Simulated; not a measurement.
# Th2Mg4, a composed functional: a self-consistent calculation at fixed positions

Program: an electronic-structure code (development build), plane waves with its own PAW datasets. The cell is strained, with displaced atoms. It was generated, and needn't be a real material.

## Input

Lengths are in Å, energies in eV and positions fractional. Keys for the starting density, mixing and convergence are left out.

```yaml
crystal:
  lattice:
    - [0.141316, 4.370029, 4.354472]
    - [4.26545, 0.114313, 4.381475]
    - [4.300829, 4.43241, 0.078935]
  atoms:
    - { symbol: Th, position: [0.00654, 0.958497, 0.006466] }
    - { symbol: Th, position: [0.240369, 0.278202, 0.249487] }
    - { symbol: Mg, position: [0.66995, 0.554082, 0.654032] }
    - { symbol: Mg, position: [0.015161, 0.752262, 0.617858] }
    - { symbol: Mg, position: [0.627908, 0.567367, 0.120578] }
    - { symbol: Mg, position: [0.579649, 0.181766, 0.617679] }
kpoints:
  mp_grid: { grid: [4, 4, 4], shift: [0.5, 0.5, 0.5] }
magnetization:
  spin_polarized: false
scf:
  occupations: { method: gaussian, width: 0.2658 }
  lower_state_search: "off"
hamiltonian:
  pseudopotentials: { kind: paw }
  xc: { exchange: r2scan, correlation: pbe }
basis:
  ecutwfc: 500
```

## Result

- Free energy: -34188.7985 eV per cell, -5698.1331 eV per atom (its zero depends on the PAW datasets)
- Energy extrapolated to zero smearing: -34188.7069 eV per cell
- Valence electrons: 64
- k-points at the start of the run: 32
- Spin: not polarised

Electrons near each atom are the smooth valence density's integral over a sphere (radii in Å: Th 1.40, Mg 1.40). The spheres may overlap, only waves up to 11 Å⁻¹ are summed, and the values aren't ionic charges.

| Atom | Electrons |
|---|---|
| Th 1 | 8.48 |
| Th 2 | 8.48 |
| Mg 3 | 9.04 |
| Mg 4 | 9.02 |
| Mg 5 | 9.00 |
| Mg 6 | 9.00 |

Long-wave Fourier components of the smooth valence density, as its integral over the cell times exp(-iG·r), in electrons:

| h k l | d, Å | Re | Im |
|---|---|---|---|
| 1 1 1 | 5.088 | -1.43 | -4.43 |
| 0 0 1 | 4.964 | -3.67 | 4.81 |
| 0 1 0 | 4.910 | -6.30 | 1.69 |
| 1 0 0 | 4.866 | -1.07 | 9.16 |
| 1 0 1 | 4.341 | -6.67 | -1.80 |
| 1 1 0 | 4.327 | 5.54 | 2.77 |
| 0 1 1 | 4.209 | -4.14 | 4.06 |
| 1 1 2 | 3.086 | 8.35 | -1.27 |
| 2 1 1 | 3.082 | 8.65 | 2.63 |
| 1 2 1 | 3.055 | 3.80 | -0.45 |
| 0 1 -1 | 3.048 | 4.47 | -0.28 |
| 1 0 -1 | 2.981 | 8.36 | -2.72 |
| 1 -1 0 | 2.962 | 12.4 | -18.7 |
| 2 1 2 | 2.654 | 11.5 | -9.26 |

This state isn't known to be the ground state.
